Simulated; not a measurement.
# La2Cu2Re2, revPBE: a self-consistent calculation at fixed positions

Program: an electronic-structure code (development build), plane waves with its own PAW datasets. The cell is a known structure type with other elements put in, at an estimated volume. It was generated, and needn't be a real material.

## Input

Lengths are in Å, energies in eV and positions fractional. Keys for the starting density, mixing and convergence are left out.

```yaml
crystal:
  lattice:
    - [4.268163, 0.0, 0.0]
    - [-2.134081, 3.696339, 0.0]
    - [0.0, 0.0, 8.160047]
  atoms:
    - { symbol: La, position: [0.0, 0.0, 0.0] }
    - { symbol: La, position: [0.0, 0.0, 0.5] }
    - { symbol: Cu, position: [0.3333, 0.6667, 0.25] }
    - { symbol: Cu, position: [0.6666, 0.3333, 0.75] }
    - { symbol: Re, position: [0.3333, 0.6667, 0.75] }
    - { symbol: Re, position: [0.6666, 0.3333, 0.25] }
kpoints:
  mp_grid: { grid: [5, 5, 3], shift: [0.0, 0.0, 0.0] }
magnetization:
  spin_polarized: false
scf:
  occupations: { method: fermi_dirac, width: 0.1353 }
  lower_state_search: "off"
hamiltonian:
  pseudopotentials: { kind: paw }
  xc: revpbe
basis:
  ecutwfc: 420
```

## Result

- Free energy: -47523.6293 eV per cell, -7920.6049 eV per atom (its zero depends on the PAW datasets)
- Energy extrapolated to zero smearing: -47523.4142 eV per cell
- Valence electrons: 90
- k-points at the start of the run: 18
- Spin: not polarised

Electrons near each atom are the smooth valence density's integral over a sphere (radii in Å: La 1.40, Cu 1.40, Re 1.40). The spheres may overlap, only waves up to 11 Å⁻¹ are summed, and the values aren't ionic charges.

| Atom | Electrons |
|---|---|
| La 1 | 8.30 |
| La 2 | 8.30 |
| Cu 3 | 18.91 |
| Cu 4 | 18.91 |
| Re 5 | 13.63 |
| Re 6 | 13.63 |

Long-wave Fourier components of the smooth valence density, as its integral over the cell times exp(-iG·r), in electrons:

| h k l | d, Å | Re | Im |
|---|---|---|---|
| 0 0 2 | 4.080 | -41.7 | 0.00 |
| 0 1 0 | 3.696 | -14.8 | 0.00 |
| 1 0 0 | 3.696 | -14.9 | -0.01 |
| 1 -1 0 | 3.696 | -14.9 | -0.01 |
| 0 1 1 | 3.367 | 10.4 | 0.00 |
| 0 1 -1 | 3.367 | -10.4 | 0.00 |
| 1 0 1 | 3.367 | -10.4 | 0.00 |
| 1 0 -1 | 3.367 | 10.4 | 0.00 |
| 1 -1 1 | 3.367 | 10.4 | 0.00 |
| 1 -1 -1 | 3.367 | -10.4 | 0.00 |
| 0 1 2 | 2.739 | 28.0 | 0.00 |
| 0 1 -2 | 2.739 | 28.0 | 0.00 |
| 1 0 2 | 2.739 | 28.0 | 0.01 |
| 1 0 -2 | 2.739 | 28.0 | 0.01 |

This state isn't known to be the ground state.
